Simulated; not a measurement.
# CaSnB2O6, HSE06: a self-consistent calculation at fixed positions

Program: an electronic-structure code (development build), plane waves with its own PAW datasets. The cell matches entry 9009324 of the Crystallography Open Database, at 0.982 times its volume per atom.

## Input

Lengths are in Å, energies in eV and positions fractional. Keys for the starting density, mixing and convergence are left out.

```yaml
crystal:
  lattice:
    - [2.41469, 4.182364, 0.0]
    - [-2.41469, 4.182364, 0.0]
    - [-2.41469, 1.394118, 5.328422]
  atoms:
    - { symbol: Ca, position: [0.0, 0.0, 0.0] }
    - { symbol: Sn, position: [0.5, 0.0, 0.5] }
    - { symbol: B, position: [0.2395, 0.521, 0.7185] }
    - { symbol: B, position: [0.7605, 0.479, 0.2815] }
    - { symbol: O, position: [0.508, 0.219, 0.7251] }
    - { symbol: O, position: [0.273, 0.7829, 0.7251] }
    - { symbol: O, position: [0.9441, 0.5479, 0.7251] }
    - { symbol: O, position: [0.492, 0.781, 0.2749] }
    - { symbol: O, position: [0.727, 0.2171, 0.2749] }
    - { symbol: O, position: [0.0559, 0.4521, 0.2749] }
kpoints:
  mp_grid: { grid: [3, 3, 2], shift: [0, 0, 0] }
magnetization:
  spin_polarized: false
scf:
  occupations: { method: fermi_dirac }
hamiltonian:
  pseudopotentials: { kind: paw }
  xc: hse06
basis:
  ecutwfc: 420
```

## Result

The hybrid ran on the mesh above. Its free energy and density were then corrected to a 5×5×4 mesh, by adding the change that a PBE run showed between the two meshes.

- Free energy: -11571.0855 eV per cell, -1157.1086 eV per atom (its zero depends on the PAW datasets)
- Valence electrons: 66
- k-points at the start of the run: 10
- Spin: not polarised

Electrons near each atom are the smooth valence density's integral over a sphere (radii in Å: Ca 1.40, Sn 1.40, B 1.15, O 0.95). The spheres may overlap, only waves up to 11 Å⁻¹ are summed, and the values aren't ionic charges.

| Atom | Electrons |
|---|---|
| Ca 1 | 8.51 |
| Sn 2 | 12.78 |
| B 3 | 5.43 |
| B 4 | 5.43 |
| O 5 | 5.96 |
| O 6 | 5.96 |
| O 7 | 5.96 |
| O 8 | 5.96 |
| O 9 | 5.96 |
| O 10 | 5.96 |

Long-wave Fourier components of the smooth valence density, as its integral over the cell times exp(-iG·r), in electrons:

| h k l | d, Å | Re | Im |
|---|---|---|---|
| 0 0 1 | 5.328 | -9.35 | 0.00 |
| 1 1 0 | 4.046 | -4.79 | 0.00 |
| 0 1 1 | 4.046 | -4.79 | 0.00 |
| 1 0 0 | 4.046 | -4.79 | 0.00 |
| 1 1 1 | 3.706 | 7.23 | 0.00 |
| 0 1 0 | 3.706 | 7.23 | 0.00 |
| 1 0 -1 | 3.706 | 7.23 | 0.00 |
| 0 1 2 | 2.889 | 20.8 | 0.00 |
| 1 0 1 | 2.889 | 20.8 | 0.00 |
| 1 1 -1 | 2.889 | 20.8 | 0.00 |
| 0 0 2 | 2.664 | -13.5 | 0.00 |
| 1 0 -2 | 2.540 | 1.48 | 0.00 |
| 1 1 2 | 2.540 | 1.48 | 0.00 |
| 0 1 -1 | 2.540 | 1.48 | 0.00 |

This state isn't known to be the ground state.
